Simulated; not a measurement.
# Cu2Ge2Ce2, r2SCANh: a self-consistent calculation at fixed positions

Program: an electronic-structure code (development build), plane waves with its own PAW datasets. The cell is strained, with displaced atoms. It was generated, and needn't be a real material.

## Input

Lengths are in Å, energies in eV and positions fractional. Keys for the starting density, mixing and convergence are left out.

```yaml
crystal:
  lattice:
    - [2.152118, 3.672815, -0.00585]
    - [-2.24267, 3.725096, 0.028823]
    - [-0.063826, 0.024414, 7.965185]
  atoms:
    - { symbol: Cu, position: [0.311971, 0.285266, 0.293252] }
    - { symbol: Cu, position: [0.661479, 0.663692, 0.766304] }
    - { symbol: Ge, position: [0.342344, 0.256096, 0.778489] }
    - { symbol: Ge, position: [0.637438, 0.696006, 0.257621] }
    - { symbol: Ce, position: [0.996022, 0.044299, 0.992328] }
    - { symbol: Ce, position: [0.922914, 0.02222, 0.510483] }
kpoints:
  mp_grid: { grid: [3, 3, 1], shift: [0, 0, 0] }
magnetization:
  spin_polarized: false
scf:
  occupations: { method: cold, width: 0.0183 }
hamiltonian:
  pseudopotentials: { kind: paw }
  xc: r2scanh
basis:
  ecutwfc: 500
```

## Result

The hybrid ran on the mesh above. Its free energy and density were then corrected to a 5×5×3 mesh, by adding the change that an r2SCAN run showed between the two meshes.

- Free energy: -35046.0083 eV per cell, -5841.0014 eV per atom (its zero depends on the PAW datasets)
- Valence electrons: 90
- k-points at the start of the run: 5
- Spin: not polarised

Electrons near each atom are the smooth valence density's integral over a sphere (radii in Å: Cu 1.40, Ge 1.40, Ce 1.40). The spheres may overlap, only waves up to 11 Å⁻¹ are summed, and the values aren't ionic charges.

| Atom | Electrons |
|---|---|
| Cu 1 | 18.68 |
| Cu 2 | 18.71 |
| Ge 3 | 13.26 |
| Ge 4 | 13.08 |
| Ce 5 | 9.28 |
| Ce 6 | 9.21 |

Long-wave Fourier components of the smooth valence density, as its integral over the cell times exp(-iG·r), in electrons:

| h k l | d, Å | Re | Im |
|---|---|---|---|
| 0 0 1 | 7.964 | -1.31 | 1.53 |
| 0 0 2 | 3.982 | -38.2 | 16.5 |
| 0 1 0 | 3.818 | -3.52 | -5.26 |
| 1 0 0 | 3.738 | -16.0 | 0.96 |
| 1 1 0 | 3.698 | -22.9 | -7.63 |
| 0 1 1 | 3.465 | -7.26 | 1.40 |
| 0 1 -1 | 3.420 | 7.36 | 3.27 |
| 1 0 -1 | 3.397 | 11.0 | 1.56 |
| 1 0 1 | 3.370 | -9.70 | 0.15 |
| 1 1 1 | 3.362 | 8.68 | -2.84 |
| 1 1 -1 | 3.347 | -5.58 | -8.03 |
| 0 1 2 | 2.779 | 27.8 | -5.26 |
| 1 0 -2 | 2.740 | 22.8 | 8.06 |
| 0 1 -2 | 2.733 | 13.1 | 1.93 |

This state isn't known to be the ground state.
